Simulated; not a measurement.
# Pd4S6Te2, a composed functional: a self-consistent calculation at fixed positions

Program: an electronic-structure code (development build), plane waves with its own PAW datasets. The cell is a known structure type with other elements put in, at an estimated volume. It was generated, and needn't be a real material.

## Input

Lengths are in Å, energies in eV and positions fractional. Keys for the starting density, mixing and convergence are left out.

```yaml
crystal:
  lattice:
    - [3.336579, 5.689843, 0.0]
    - [3.336579, -5.689843, 0.0]
    - [3.131357, 0.0, -6.890254]
  atoms:
    - { symbol: Pd, position: [0.4844, 0.9346, 0.8692] }
    - { symbol: Pd, position: [0.9346, 0.4844, 0.3692] }
    - { symbol: S, position: [0.8171, 0.0569, 0.5557] }
    - { symbol: S, position: [0.0569, 0.8171, 0.0557] }
    - { symbol: Pd, position: [0.1506, 0.276, 0.906] }
    - { symbol: Pd, position: [0.276, 0.1506, 0.406] }
    - { symbol: Te, position: [0.6013, 0.7987, 0.4] }
    - { symbol: Te, position: [0.7987, 0.6013, 0.9] }
    - { symbol: S, position: [0.7449, 0.2205, 0.0309] }
    - { symbol: S, position: [0.2205, 0.7449, 0.5309] }
    - { symbol: S, position: [0.5036, 0.4138, 0.5972] }
    - { symbol: S, position: [0.4138, 0.5036, 0.0972] }
kpoints:
  mp_grid: { grid: [4, 4, 3], shift: [0.5, 0.5, 0.5] }
magnetization:
  spin_polarized: false
scf:
  occupations: { method: fermi_dirac, width: 0.119 }
  lower_state_search: "off"
hamiltonian:
  pseudopotentials: { kind: paw }
  xc: { exchange: b88, correlation: lyp }
basis:
  ecutwfc: 420
```

## Result

- Free energy: -47382.6698 eV per cell, -3948.5558 eV per atom (its zero depends on the PAW datasets)
- Energy extrapolated to zero smearing: -47382.4241 eV per cell
- Valence electrons: 140
- k-points at the start of the run: 16
- Spin: not polarised

Electrons near each atom are the smooth valence density's integral over a sphere (radii in Å: Pd 1.40, S 1.32, Te 1.40). The spheres may overlap, only waves up to 11 Å⁻¹ are summed, and the values aren't ionic charges.

| Atom | Electrons |
|---|---|
| Pd 1 | 17.09 |
| Pd 2 | 17.09 |
| S 3 | 5.38 |
| S 4 | 5.38 |
| Pd 5 | 17.11 |
| Pd 6 | 17.11 |
| Te 7 | 14.25 |
| Te 8 | 14.25 |
| S 9 | 5.39 |
| S 10 | 5.39 |
| S 11 | 5.34 |
| S 12 | 5.34 |

Long-wave Fourier components of the smooth valence density, as its integral over the cell times exp(-iG·r), in electrons:

| h k l | d, Å | Re | Im |
|---|---|---|---|
| 1 -1 0 | 5.690 | 0.05 | 0.00 |
| 0 1 0 | 5.359 | -2.86 | -2.72 |
| 1 0 0 | 5.359 | -2.86 | -2.72 |
| 0 1 1 | 5.262 | -2.62 | 5.55 |
| 1 0 1 | 5.262 | 2.62 | -5.55 |
| 1 -1 1 | 4.387 | -4.80 | 2.10 |
| 1 -1 -1 | 4.387 | 4.80 | 2.10 |
| 0 1 -1 | 3.636 | -1.82 | -8.43 |
| 1 0 -1 | 3.636 | 1.82 | 8.43 |
| 1 0 2 | 3.546 | 4.28 | -1.57 |
| 0 1 2 | 3.546 | 4.28 | -1.57 |
| 0 0 2 | 3.445 | 27.2 | 56.5 |
| 1 -2 0 | 3.218 | -1.73 | 27.7 |
| 2 -1 0 | 3.218 | -1.73 | -27.7 |

This state isn't known to be the ground state.
